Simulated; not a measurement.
# Yb2C2N6H6, PBE: a self-consistent calculation at fixed positions

Program: an electronic-structure code (development build), plane waves with its own PAW datasets. The cell is strained, with displaced atoms. It was generated, and needn't be a real material.

## Input

Lengths are in Å, energies in eV and positions fractional. Keys for the starting density, mixing and convergence are left out.

```yaml
crystal:
  lattice:
    - [2.637893, 4.438214, 0.075811]
    - [-2.673796, 4.458936, 0.034382]
    - [0.052541, 0.080685, 6.480262]
  atoms:
    - { symbol: Yb, position: [0.001597, 0.972157, 0.99392] }
    - { symbol: Yb, position: [0.980732, 0.010745, 0.49682] }
    - { symbol: C, position: [0.334783, 0.34323, 0.274204] }
    - { symbol: C, position: [0.682068, 0.655744, 0.75763] }
    - { symbol: "N", position: [0.315697, 0.088275, 0.250228] }
    - { symbol: "N", position: [0.897009, 0.387267, 0.748997] }
    - { symbol: "N", position: [0.565955, 0.318448, 0.271452] }
    - { symbol: "N", position: [0.68765, 0.905574, 0.760767] }
    - { symbol: "N", position: [0.078806, 0.601801, 0.267827] }
    - { symbol: "N", position: [0.402167, 0.689873, 0.741372] }
    - { symbol: H, position: [0.524861, 0.911408, 0.269618] }
    - { symbol: H, position: [0.107157, 0.40796, 0.745071] }
    - { symbol: H, position: [0.574108, 0.503789, 0.251079] }
    - { symbol: H, position: [0.455194, 0.096812, 0.739632] }
    - { symbol: H, position: [0.914666, 0.56011, 0.256832] }
    - { symbol: H, position: [0.428874, 0.472585, 0.759807] }
kpoints:
  mp_grid: { grid: [4, 4, 3], shift: [0.5, 0.0, 0.5] }
magnetization:
  spin_polarized: false
scf:
  occupations: { method: fermi_dirac }
  lower_state_search: "off"
hamiltonian:
  pseudopotentials: { kind: paw }
  xc: pbe
basis:
  ecutwfc: 420
```

## Result

- Free energy: -30496.0978 eV per cell, -1906.0061 eV per atom (its zero depends on the PAW datasets)
- Energy extrapolated to zero smearing: -30496.0460 eV per cell
- Valence electrons: 92
- k-points at the start of the run: 24
- Spin: not polarised

Electrons near each atom are the smooth valence density's integral over a sphere (radii in Å: Yb 1.40, C 1.06, N 1.02, H 0.66). The spheres may overlap, only waves up to 11 Å⁻¹ are summed, and the values aren't ionic charges.

| Atom | Electrons |
|---|---|
| Yb 1 | 22.14 |
| Yb 2 | 22.17 |
| C 3 | 5.85 |
| C 4 | 5.42 |
| N 5 | 5.36 |
| N 6 | 5.39 |
| N 7 | 5.88 |
| N 8 | 5.40 |
| N 9 | 5.47 |
| N 10 | 5.34 |
| H 11 | 0.93 |
| H 12 | 0.79 |
| H 13 | 1.02 |
| H 14 | 0.77 |
| H 15 | 1.06 |
| H 16 | 0.89 |

Long-wave Fourier components of the smooth valence density, as its integral over the cell times exp(-iG·r), in electrons:

| h k l | d, Å | Re | Im |
|---|---|---|---|
| 0 0 1 | 6.478 | -1.68 | 0.47 |
| 0 1 0 | 4.577 | 31.9 | 1.86 |
| 1 0 0 | 4.544 | 31.8 | 1.91 |
| 1 1 0 | 4.447 | 31.8 | 4.59 |
| 1 0 1 | 3.767 | -10.3 | -0.99 |
| 0 1 -1 | 3.740 | 10.4 | 4.46 |
| 0 1 1 | 3.736 | -8.95 | 5.59 |
| 1 1 1 | 3.710 | 10.3 | 2.42 |
| 1 0 -1 | 3.674 | 11.1 | -2.28 |
| 1 1 -1 | 3.625 | -11.4 | -0.09 |
| 0 0 2 | 3.239 | 4.61 | 4.95 |
| 1 0 2 | 2.671 | 35.4 | 3.02 |
| 1 -1 0 | 2.655 | 27.6 | -0.65 |
| 1 1 2 | 2.650 | 32.9 | 4.38 |

This state isn't known to be the ground state.
